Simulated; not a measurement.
# MgLiSnIr, PBE: a self-consistent calculation at fixed positions

Program: an electronic-structure code (development build), plane waves with its own PAW datasets. The cell is a known structure type with other elements put in, then strained and with its atoms displaced. It was generated, and needn't be a real material.

## Input

Lengths are in Å, energies in eV and positions fractional. Keys for the starting density, mixing and convergence are left out.

```yaml
crystal:
  lattice:
    - [0.006183, 3.19602, 3.238467]
    - [3.170438, -0.019803, 3.264453]
    - [3.169077, 3.220644, -0.018441]
  atoms:
    - { symbol: Mg, position: [0.533901, 0.483447, 0.502617] }
    - { symbol: Li, position: [0.759274, 0.725232, 0.764035] }
    - { symbol: Sn, position: [0.978211, 0.006255, 0.034354] }
    - { symbol: Ir, position: [0.193909, 0.279672, 0.225356] }
kpoints:
  mp_grid: { grid: [5, 5, 5], shift: [0.5, 0.5, 0.5] }
magnetization:
  spin_polarized: false
scf:
  occupations: { method: fermi_dirac }
  lower_state_search: "off"
hamiltonian:
  pseudopotentials: { kind: paw }
  xc: pbe
basis:
  ecutwfc: 420
```

## Result

- Free energy: -20089.3043 eV per cell, -5022.3261 eV per atom (its zero depends on the PAW datasets)
- Energy extrapolated to zero smearing: -20089.2753 eV per cell
- Valence electrons: 44
- k-points at the start of the run: 63
- Spin: not polarised

Electrons near each atom are the smooth valence density's integral over a sphere (radii in Å: Mg 1.40, Li 1.40, Sn 1.40, Ir 1.40). The spheres may overlap, only waves up to 11 Å⁻¹ are summed, and the values aren't ionic charges.

| Atom | Electrons |
|---|---|
| Mg 1 | 9.22 |
| Li 2 | 2.91 |
| Sn 3 | 12.44 |
| Ir 4 | 16.07 |

Long-wave Fourier components of the smooth valence density, as its integral over the cell times exp(-iG·r), in electrons:

| h k l | d, Å | Re | Im |
|---|---|---|---|
| 0 1 0 | 3.729 | -0.73 | -10.9 |
| 0 0 1 | 3.727 | 3.66 | -11.7 |
| 1 1 1 | 3.700 | -2.02 | 9.09 |
| 1 0 0 | 3.690 | 6.17 | -6.12 |
| 1 1 0 | 3.260 | 3.40 | -1.96 |
| 1 0 1 | 3.218 | 4.52 | -7.31 |
| 0 1 1 | 3.167 | 3.06 | -1.31 |
| 0 1 -1 | 2.306 | 20.6 | -0.15 |
| 2 1 1 | 2.275 | 19.0 | 2.34 |
| 1 2 1 | 2.274 | 20.7 | 0.12 |
| 1 0 -1 | 2.269 | 20.2 | 2.32 |
| 1 1 2 | 2.259 | 19.6 | 0.18 |
| 1 -1 0 | 2.255 | 19.2 | 2.34 |
| 1 2 0 | 1.967 | -0.16 | 4.37 |

This state isn't known to be the ground state.
